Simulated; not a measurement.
# SbSm, RPBE +U with spin-orbit coupling: a self-consistent calculation at fixed positions

Program: an electronic-structure code (development build), plane waves with its own PAW datasets. The cell is a known structure type with other elements put in, then strained and with its atoms displaced. It was generated, and needn't be a real material.

## Input

Lengths are in Å, energies in eV and positions fractional. Keys for the starting density, mixing and convergence are left out.

```yaml
crystal:
  lattice:
    - [3.69972, 0.011833, 0.004802]
    - [0.011833, 3.647495, -0.074882]
    - [0.004053, -0.063211, 3.236909]
  atoms:
    - { symbol: Sb, position: [0.468412, 0.49832, 0.539634] }
    - { symbol: Sm, position: [0.999893, 0.017789, 0.051336] }
kpoints:
  mp_grid: { grid: [5, 5, 6], shift: [0.0, 0.0, 0.0] }
magnetization:
  noncollinear: true
  spin_orbit: true
scf:
  occupations: { method: gaussian, width: 0.0815 }
hamiltonian:
  pseudopotentials: { kind: paw_fr }
  xc: rpbe
  hubbard:
    projectors: all-electron-ortho-atomic
    sites: [{ species: Sm, l: f, u_eff: 6.8 }]
basis:
  ecutwfc: 420
```

## Result

- Free energy: -14754.4983 eV per cell, -7377.2491 eV per atom (its zero depends on the PAW datasets)
- Energy extrapolated to zero smearing: -14754.4955 eV per cell
- Valence electrons: 31
- k-points at the start of the run: 76
- Spin: spinor wavefunctions, with every site's spin moment under 0.01 μB

Electrons near each atom are the smooth valence density's integral over a sphere (radii in Å: Sb 1.40, Sm 1.40). The spheres may overlap, only waves up to 11 Å⁻¹ are summed, and the values aren't ionic charges.

| Atom | Electrons |
|---|---|
| Sb 1 | 13.44 |
| Sm 2 | 14.09 |

Eigenvalues of the Hubbard occupation matrices (spin and orbital together):

- Sm 2 4f: 0.00 0.00 0.00 0.00 0.01 0.01 0.01 0.01 0.93 0.93 0.98 0.98 0.98 0.98

Long-wave Fourier components of the smooth valence density, as its integral over the cell times exp(-iG·r), in electrons:

| h k l | d, Å | Re | Im |
|---|---|---|---|
| 1 0 0 | 3.700 | 0.28 | -2.07 |
| 0 1 0 | 3.645 | -0.01 | -1.28 |
| 0 0 1 | 3.235 | -0.30 | -0.64 |
| 1 1 0 | 2.605 | 15.1 | 0.79 |
| 1 -1 0 | 2.588 | 15.1 | 2.29 |
| 0 1 -1 | 2.469 | 14.1 | 3.40 |
| 1 0 1 | 2.439 | 13.9 | -2.57 |
| 1 0 -1 | 2.432 | 13.2 | 5.37 |
| 0 1 1 | 2.373 | 13.0 | -4.51 |
| 1 1 -1 | 2.056 | -0.02 | -1.49 |
| 1 -1 1 | 2.052 | -0.63 | -0.77 |
| 1 1 1 | 2.003 | -1.02 | -1.97 |
| 1 -1 -1 | 1.992 | -0.50 | -0.24 |
| 2 0 0 | 1.850 | 9.25 | 2.03 |

A later search on this cell and these settings reached a state 2080 meV per atom lower, so the state above isn't the ground state. An open f shell has many self-consistent states, and a run often ends in a higher one.
